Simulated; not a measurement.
# Sr4Br2N2, PBE: a self-consistent calculation at fixed positions

Program: an electronic-structure code (development build), plane waves with its own PAW datasets. The cell is a crystal's, with a point defect. It was generated, and needn't be a real material.

## Input

Lengths are in Å, energies in eV and positions fractional. Keys for the starting density, mixing and convergence are left out.

```yaml
crystal:
  lattice:
    - [5.863539, 3.50023, -0.068494]
    - [-1.952136, 3.496114, -0.043616]
    - [1.931487, 1.060225, 7.12683]
  atoms:
    - { symbol: Sr, position: [0.274152, 0.486642, 0.672585] }
    - { symbol: Sr, position: [0.783869, 0.997039, 0.674044] }
    - { symbol: Br, position: [0.23197, 0.995145, 0.320868] }
    - { symbol: Sr, position: [0.726282, 0.484555, 0.318382] }
    - { symbol: "N", position: [0.997305, 0.504908, 0.492048] }
    - { symbol: "N", position: [0.506558, 0.000388, 0.497819] }
    - { symbol: Br, position: [0.011928, 0.995538, 0.003602] }
    - { symbol: Sr, position: [0.505575, 0.498455, 0.993945] }
kpoints:
  mp_grid: { grid: [3, 5, 3], shift: [0.5, 0.5, 0.0] }
magnetization:
  spin_polarized: false
scf:
  occupations: { method: fermi_dirac }
  lower_state_search: "off"
hamiltonian:
  pseudopotentials: { kind: paw }
  xc: pbe
basis:
  ecutwfc: 420
```

## Result

- Free energy: -20512.6576 eV per cell, -2564.0822 eV per atom (its zero depends on the PAW datasets)
- Energy extrapolated to zero smearing: -20512.5576 eV per cell
- Valence electrons: 64
- k-points at the start of the run: 23
- Spin: not polarised

Electrons near each atom are the smooth valence density's integral over a sphere (radii in Å: Sr 1.40, Br 1.40, N 1.02). The spheres may overlap, only waves up to 11 Å⁻¹ are summed, and the values aren't ionic charges.

| Atom | Electrons |
|---|---|
| Sr 1 | 8.12 |
| Sr 2 | 8.20 |
| Br 3 | 6.02 |
| Sr 4 | 8.15 |
| N 5 | 4.55 |
| N 6 | 4.59 |
| Br 7 | 6.10 |
| Sr 8 | 8.08 |

Long-wave Fourier components of the smooth valence density, as the integral over the cell of the density times exp(-iG·r), in electrons:

| h k l | d, Å | Re | Im |
|---|---|---|---|
| 0 0 1 | 7.147 | -9.36 | 1.69 |
| 1 0 0 | 6.541 | -2.37 | 2.30 |
| 1 0 1 | 5.706 | -0.22 | -0.91 |
| 1 0 -1 | 4.257 | -3.48 | -1.37 |
| 0 1 0 | 4.002 | -3.45 | -0.67 |
| 1 0 2 | 3.599 | -3.19 | -1.90 |
| 0 0 2 | 3.574 | 4.72 | -1.44 |
| 0 1 -1 | 3.525 | -0.74 | -1.28 |
| 1 1 0 | 3.466 | 4.25 | 1.82 |
| 0 1 1 | 3.460 | -0.83 | 1.83 |
| 1 -1 0 | 3.363 | 3.80 | 0.89 |
| 2 0 1 | 3.360 | 3.74 | -2.56 |
| 1 1 1 | 3.296 | -2.01 | -1.79 |
| 2 0 0 | 3.271 | -1.77 | 0.50 |

This state isn't known to be the ground state.
